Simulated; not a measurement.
# S4N4C4Eu2, a composed functional: a self-consistent calculation at fixed positions

Program: an electronic-structure code (development build), plane waves with its own PAW datasets. The cell is a known structure type with other elements put in, at an estimated volume. It was generated, and needn't be a real material.

## Input

Lengths are in Å, energies in eV and positions fractional. Keys for the starting density, mixing and convergence are left out.

```yaml
crystal:
  lattice:
    - [4.894085, 3.269169, 0.0]
    - [4.894085, -3.269169, 0.0]
    - [0.114655, 0.0, -8.010981]
  atoms:
    - { symbol: S, position: [0.7378, 0.8571, 0.32446] }
    - { symbol: S, position: [0.1429, 0.2622, 0.17554] }
    - { symbol: S, position: [0.2622, 0.1429, 0.67554] }
    - { symbol: S, position: [0.8571, 0.7378, 0.82446] }
    - { symbol: "N", position: [0.7714, 0.3418, 0.5504] }
    - { symbol: "N", position: [0.6582, 0.2286, 0.9496] }
    - { symbol: "N", position: [0.2286, 0.6582, 0.4496] }
    - { symbol: "N", position: [0.3418, 0.7714, 0.0504] }
    - { symbol: C, position: [0.9764, 0.256, 0.6015] }
    - { symbol: C, position: [0.744, 0.0236, 0.8985] }
    - { symbol: C, position: [0.0236, 0.744, 0.3985] }
    - { symbol: C, position: [0.256, 0.9764, 0.1015] }
    - { symbol: Eu, position: [0.59235, 0.40765, 0.25] }
    - { symbol: Eu, position: [0.40765, 0.59235, 0.75] }
kpoints:
  mp_grid: { grid: [4, 4, 3], shift: [0.0, 0.0, 0.5] }
magnetization:
  spin_polarized: false
scf:
  occupations: { method: fermi_dirac }
  lower_state_search: standard
hamiltonian:
  pseudopotentials: { kind: paw }
  xc: { exchange: r2scan, correlation: pbesol }
basis:
  ecutwfc: 500
```

## Result

- Free energy: -23762.8790 eV per cell, -1697.3485 eV per atom (its zero depends on the PAW datasets)
- Energy extrapolated to zero smearing: -23762.7241 eV per cell
- Valence electrons: 94
- k-points at the start of the run: 17
- Spin: not polarised

Electrons near each atom are the smooth valence density's integral over a sphere (radii in Å: S 1.32, N 1.02, C 1.06, Eu 1.40). The spheres may overlap, only waves up to 11 Å⁻¹ are summed, and the values aren't ionic charges.

| Atom | Electrons |
|---|---|
| S 1 | 5.64 |
| S 2 | 5.64 |
| S 3 | 5.64 |
| S 4 | 5.64 |
| N 5 | 5.35 |
| N 6 | 5.35 |
| N 7 | 5.35 |
| N 8 | 5.35 |
| C 9 | 4.72 |
| C 10 | 4.72 |
| C 11 | 4.72 |
| C 12 | 4.72 |
| Eu 13 | 14.69 |
| Eu 14 | 14.69 |

Long-wave Fourier components of the smooth valence density, as its integral over the cell times exp(-iG·r), in electrons:

| h k l | d, Å | Re | Im |
|---|---|---|---|
| 0 1 0 | 5.437 | -15.3 | 0.00 |
| 1 0 0 | 5.437 | -15.3 | 0.00 |
| 1 1 0 | 4.894 | 26.4 | 0.00 |
| 0 1 1 | 4.515 | 1.09 | 0.00 |
| 1 0 1 | 4.515 | -1.09 | 0.00 |
| 0 1 -1 | 4.482 | 14.3 | 0.00 |
| 1 0 -1 | 4.482 | -14.3 | 0.00 |
| 0 0 2 | 4.005 | -16.1 | 0.00 |
| 1 -1 0 | 3.269 | 2.34 | 0.00 |
| 0 1 2 | 3.237 | 2.61 | 0.00 |
| 1 0 2 | 3.237 | 2.61 | 0.00 |
| 0 1 -2 | 3.213 | 25.5 | 0.00 |
| 1 0 -2 | 3.213 | 25.5 | 0.00 |
| 1 1 2 | 3.122 | -24.8 | 0.00 |

This state isn't known to be the ground state.
